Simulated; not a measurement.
# CsFe2Sb2, a composed functional: a self-consistent calculation at fixed positions

Program: an electronic-structure code (development build), plane waves with its own PAW datasets. The cell is strained, with displaced atoms. It was generated, and needn't be a real material.

## Input

Lengths are in Å, energies in eV and positions fractional. Keys for the starting density, mixing and convergence are left out.

```yaml
crystal:
  lattice:
    - [-0.036697, 4.172031, 0.034362]
    - [4.382761, -0.036697, 0.035715]
    - [2.107987, 2.005086, -7.473663]
  atoms:
    - { symbol: Cs, position: [0.969495, 0.059237, 0.970625] }
    - { symbol: Fe, position: [0.780643, 0.27865, 0.474367], spin: 4.0 }
    - { symbol: Fe, position: [0.24921, 0.759487, 0.530631], spin: 4.0 }
    - { symbol: Sb, position: [0.348976, 0.371009, 0.284222] }
    - { symbol: Sb, position: [0.641708, 0.653118, 0.743633] }
kpoints:
  mp_grid: { grid: [3, 3, 1], shift: [0, 0, 0] }
magnetization:
  spin_polarized: true
scf:
  occupations: { method: fermi_dirac }
  lower_state_search: full
hamiltonian:
  pseudopotentials: { kind: paw }
  xc:
    exchange: pbe
    correlation: pbe
    exx: [{ coeff: 0.268, omega: 1.083 }, { coeff: 0.126 }]
basis:
  ecutwfc: 420
```

## Result

The hybrid ran on the mesh above. Its free energy and density were then corrected to a 5×4×3 mesh, by adding the change that a PBE run showed between the two meshes.

- Free energy: -27609.8334 eV per cell, -5521.9667 eV per atom (its zero depends on the PAW datasets)
- Valence electrons: 71
- k-points at the start of the run: 5
- Spin: collinear
- Total spin moment of the cell: about 0.3 μB

Electrons near each atom are the smooth valence density's integral over a sphere (radii in Å: Cs 1.40, Fe 1.40, Sb 1.40). The spheres may overlap, only waves up to 11 Å⁻¹ are summed, and the values aren't ionic charges. The spin moments are the program's own, from other spheres that don't overlap.

| Atom | Electrons | Spin moment, μB |
|---|---|---|
| Cs 1 | 6.74 | 0.01 |
| Fe 2 | 15.23 | -3.25 |
| Fe 3 | 15.15 | 3.42 |
| Sb 4 | 13.26 | 0.03 |
| Sb 5 | 13.25 | 0.02 |

Long-wave Fourier components of the smooth valence density, as its integral over the cell times exp(-iG·r), in electrons:

| h k l | d, Å | Re | Im |
|---|---|---|---|
| 0 0 1 | 7.507 | -25.7 | 2.14 |
| 0 1 0 | 4.226 | -11.1 | -0.57 |
| 0 1 1 | 4.187 | -13.4 | 2.02 |
| 1 0 0 | 4.036 | -6.06 | 0.26 |
| 1 0 1 | 4.002 | -9.16 | 2.42 |
| 0 0 2 | 3.754 | 7.65 | 4.28 |
| 0 1 -1 | 3.325 | 25.0 | -2.22 |
| 0 1 2 | 3.269 | 25.2 | -4.92 |
| 1 0 -1 | 3.231 | 13.2 | 2.46 |
| 1 0 2 | 3.178 | 11.5 | 0.35 |
| 1 -1 0 | 3.048 | -2.22 | 2.96 |
| 1 1 1 | 2.995 | -1.46 | 2.78 |
| 1 -1 -1 | 2.824 | 21.1 | 1.31 |
| 1 -1 1 | 2.824 | 22.0 | 1.96 |

This state isn't known to be the ground state.
